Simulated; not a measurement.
# Tl4Pb2Zr2S8, a composed functional: a self-consistent calculation at fixed positions

Program: an electronic-structure code (development build), plane waves with its own PAW datasets. The cell is a known structure type with other elements put in, at an estimated volume. It was generated, and needn't be a real material.

## Input

Lengths are in Å, energies in eV and positions fractional. Keys for the starting density, mixing and convergence are left out.

```yaml
crystal:
  lattice:
    - [0.0, 8.277538, 0.0]
    - [7.783683, -4.138769, 0.0]
    - [2.227987, 0.0, -6.374615]
  atoms:
    - { symbol: Tl, position: [0.62371, 0.49846, 0.76947] }
    - { symbol: Tl, position: [0.12525, 0.50154, 0.73053] }
    - { symbol: Tl, position: [0.37629, 0.50154, 0.23053] }
    - { symbol: Tl, position: [0.87475, 0.49846, 0.26947] }
    - { symbol: Pb, position: [0.62321, 0.0, 0.75] }
    - { symbol: Pb, position: [0.37679, 0.0, 0.25] }
    - { symbol: Zr, position: [0.12089, 0.0, 0.75] }
    - { symbol: Zr, position: [0.87911, 0.0, 0.25] }
    - { symbol: S, position: [0.1977, 0.1916, 0.9972] }
    - { symbol: S, position: [0.0061, 0.8084, 0.5028] }
    - { symbol: S, position: [0.8023, 0.8084, 0.0028] }
    - { symbol: S, position: [0.9939, 0.1916, 0.4972] }
    - { symbol: S, position: [0.4434, 0.2138, 0.5362] }
    - { symbol: S, position: [0.2296, 0.7862, 0.9638] }
    - { symbol: S, position: [0.5566, 0.7862, 0.4638] }
    - { symbol: S, position: [0.7704, 0.2138, 0.0362] }
kpoints:
  mp_grid: { grid: [3, 3, 3], shift: [0.0, 0.5, 0.5] }
magnetization:
  spin_polarized: false
scf:
  occupations: { method: fermi_dirac }
  lower_state_search: "off"
hamiltonian:
  pseudopotentials: { kind: paw }
  xc: { exchange: r2scan, correlation: pbe }
basis:
  ecutwfc: 500
```

## Result

- Free energy: -85318.7571 eV per cell, -5332.4223 eV per atom (its zero depends on the PAW datasets)
- Energy extrapolated to zero smearing: -85318.7570 eV per cell
- Valence electrons: 152
- k-points at the start of the run: 10
- Spin: not polarised

Electrons near each atom are the smooth valence density's integral over a sphere (radii in Å: Tl 1.40, Pb 1.40, Zr 1.40, S 1.32). The spheres may overlap, only waves up to 11 Å⁻¹ are summed, and the values aren't ionic charges.

| Atom | Electrons |
|---|---|
| Tl 1 | 11.15 |
| Tl 2 | 11.15 |
| Tl 3 | 11.15 |
| Tl 4 | 11.15 |
| Pb 5 | 11.81 |
| Pb 6 | 11.81 |
| Zr 7 | 9.88 |
| Zr 8 | 9.88 |
| S 9 | 5.42 |
| S 10 | 5.42 |
| S 11 | 5.42 |
| S 12 | 5.42 |
| S 13 | 5.35 |
| S 14 | 5.35 |
| S 15 | 5.35 |
| S 16 | 5.35 |

Long-wave Fourier components of the smooth valence density, as its integral over the cell times exp(-iG·r), in electrons:

| h k l | d, Å | Re | Im |
|---|---|---|---|
| 0 1 0 | 7.348 | 11.8 | 0.00 |
| 1 0 0 | 7.212 | 2.66 | 0.00 |
| 1 -1 0 | 7.212 | 2.66 | 0.00 |
| 1 0 1 | 5.214 | 0.14 | 0.00 |
| 1 -1 -1 | 5.214 | -0.14 | 0.00 |
| 1 0 -1 | 4.433 | -0.27 | 0.00 |
| 1 -1 1 | 4.433 | 0.27 | 0.00 |
| 1 1 0 | 4.216 | -1.53 | 0.00 |
| 1 -2 0 | 4.216 | -1.53 | 0.00 |
| 2 -1 0 | 4.139 | -1.92 | 0.00 |
| 1 1 1 | 4.091 | 1.44 | 0.00 |
| 1 -2 -1 | 4.091 | -1.44 | 0.00 |
| 0 2 0 | 3.674 | 41.8 | 0.00 |
| 2 0 0 | 3.606 | 1.26 | 0.00 |

This state isn't known to be the ground state.
